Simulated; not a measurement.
# Si2Pt2Ge, revPBE: a self-consistent calculation at fixed positions

Program: an electronic-structure code (development build), plane waves with its own PAW datasets. The cell is a known structure type with other elements put in, then strained and with its atoms displaced. It was generated, and needn't be a real material.

## Input

Lengths are in Å, energies in eV and positions fractional. Keys for the starting density, mixing and convergence are left out.

```yaml
crystal:
  lattice:
    - [0.098774, 4.060175, 0.04358]
    - [4.198407, 0.098774, 0.074438]
    - [2.063008, 2.02937, -4.71539]
  atoms:
    - { symbol: Si, position: [0.366694, 0.364328, 0.251091] }
    - { symbol: Si, position: [0.636483, 0.626493, 0.740469] }
    - { symbol: Pt, position: [0.73985, 0.255218, 0.496655] }
    - { symbol: Pt, position: [0.23714, 0.746822, 0.500099] }
    - { symbol: Ge, position: [0.993769, 0.009443, 0.000819] }
kpoints:
  mp_grid: { grid: [5, 5, 4], shift: [0.5, 0.0, 0.5] }
magnetization:
  spin_polarized: false
scf:
  occupations: { method: fermi_dirac, width: 0.0104 }
  lower_state_search: "off"
hamiltonian:
  pseudopotentials: { kind: paw }
  xc: revpbe
basis:
  ecutwfc: 420
```

## Result

- Free energy: -30641.7445 eV per cell, -6128.3489 eV per atom (its zero depends on the PAW datasets)
- Energy extrapolated to zero smearing: -30641.7441 eV per cell
- Valence electrons: 58
- k-points at the start of the run: 50
- Spin: not polarised

Electrons near each atom are the smooth valence density's integral over a sphere (radii in Å: Si 1.40, Pt 1.40, Ge 1.40). The spheres may overlap, only waves up to 11 Å⁻¹ are summed, and the values aren't ionic charges.

| Atom | Electrons |
|---|---|
| Si 1 | 3.97 |
| Si 2 | 4.03 |
| Pt 3 | 17.36 |
| Pt 4 | 17.36 |
| Ge 5 | 12.51 |

Long-wave Fourier components of the smooth valence density, as its integral over the cell times exp(-iG·r), in electrons:

| h k l | d, Å | Re | Im |
|---|---|---|---|
| 0 0 1 | 4.771 | -17.5 | -0.36 |
| 0 1 0 | 3.889 | 7.62 | -0.71 |
| 0 1 1 | 3.790 | 8.62 | -0.83 |
| 1 0 0 | 3.760 | 8.61 | 0.47 |
| 1 0 1 | 3.706 | 8.23 | 0.33 |
| 1 1 1 | 2.987 | -9.93 | -1.80 |
| 1 -1 0 | 2.849 | -9.60 | -0.82 |
| 1 1 0 | 2.578 | 27.0 | 1.05 |
| 0 1 -1 | 2.578 | 10.4 | -0.47 |
| 1 0 -1 | 2.528 | 9.10 | 0.32 |
| 0 1 2 | 2.493 | 9.22 | -0.53 |
| 1 1 2 | 2.488 | 26.1 | 1.28 |
| 1 0 2 | 2.479 | 8.98 | 0.25 |
| 1 -1 1 | 2.456 | 25.8 | 2.36 |

This state isn't known to be the ground state.
